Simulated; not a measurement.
# Ba4Mg7, RPBE: a self-consistent calculation at fixed positions

Program: an electronic-structure code (development build), plane waves with its own PAW datasets. The cell is a crystal's, with a point defect. It was generated, and needn't be a real material.

## Input

Lengths are in Å, energies in eV and positions fractional. Keys for the starting density, mixing and convergence are left out.

```yaml
crystal:
  lattice:
    - [6.635963, 0.007467, -0.005753]
    - [-3.311515, 5.739208, -0.031034]
    - [-0.009142, -0.062225, 10.538447]
  atoms:
    - { symbol: Ba, position: [0.67131, 0.33845, 0.056227] }
    - { symbol: Ba, position: [0.333834, 0.676523, 0.559841] }
    - { symbol: Ba, position: [0.683905, 0.357158, 0.452632] }
    - { symbol: Ba, position: [0.340983, 0.667192, 0.939604] }
    - { symbol: Mg, position: [0.171789, 0.323219, 0.247997] }
    - { symbol: Mg, position: [0.680155, 0.8451, 0.245028] }
    - { symbol: Mg, position: [0.841234, 0.676531, 0.741249] }
    - { symbol: Mg, position: [0.149529, 0.827271, 0.251893] }
    - { symbol: Mg, position: [0.3226, 0.166175, 0.7555] }
    - { symbol: Mg, position: [0.997658, 0.98563, 0.000209] }
    - { symbol: Mg, position: [0.997249, 0.006077, 0.503503] }
kpoints:
  mp_grid: { grid: [3, 3, 2], shift: [0.5, 0.5, 0.0] }
magnetization:
  spin_polarized: false
scf:
  occupations: { method: methfessel_paxton, width: 0.0429 }
  lower_state_search: "off"
hamiltonian:
  pseudopotentials: { kind: paw }
  xc: rpbe
basis:
  ecutwfc: 420
```

## Result

- Free energy: -37323.1447 eV per cell, -3393.0132 eV per atom (its zero depends on the PAW datasets)
- Energy extrapolated to zero smearing: -37323.1449 eV per cell
- Valence electrons: 110
- k-points at the start of the run: 10
- Spin: not polarised

Electrons near each atom are the smooth valence density's integral over a sphere (radii in Å: Ba 1.40, Mg 1.40). The spheres may overlap, only waves up to 11 Å⁻¹ are summed, and the values aren't ionic charges.

| Atom | Electrons |
|---|---|
| Ba 1 | 7.38 |
| Ba 2 | 7.38 |
| Ba 3 | 7.38 |
| Ba 4 | 7.38 |
| Mg 5 | 8.80 |
| Mg 6 | 8.80 |
| Mg 7 | 8.80 |
| Mg 8 | 8.81 |
| Mg 9 | 8.79 |
| Mg 10 | 8.81 |
| Mg 11 | 8.80 |

Long-wave Fourier components of the smooth valence density, as its integral over the cell times exp(-iG·r), in electrons:

| h k l | d, Å | Re | Im |
|---|---|---|---|
| 0 0 1 | 10.538 | -0.06 | -8.58 |
| 1 0 0 | 5.751 | 10.7 | -6.46 |
| 0 1 0 | 5.743 | 8.58 | 8.84 |
| 1 -1 0 | 5.740 | 19.0 | -8.56 |
| 0 0 2 | 5.269 | -5.64 | -1.89 |
| 0 1 -1 | 5.068 | 1.56 | 4.16 |
| 1 0 -1 | 5.064 | -2.63 | 4.41 |
| 1 -1 1 | 5.050 | 14.0 | 3.28 |
| 1 0 1 | 5.033 | 0.34 | -5.65 |
| 1 -1 -1 | 5.032 | -12.9 | -3.36 |
| 0 1 1 | 5.018 | -0.01 | -4.22 |
| 0 1 -2 | 3.905 | 1.85 | -6.15 |
| 1 0 -2 | 3.900 | 0.81 | 8.35 |
| 1 -1 2 | 3.890 | -5.12 | 5.86 |

This state isn't known to be the ground state.
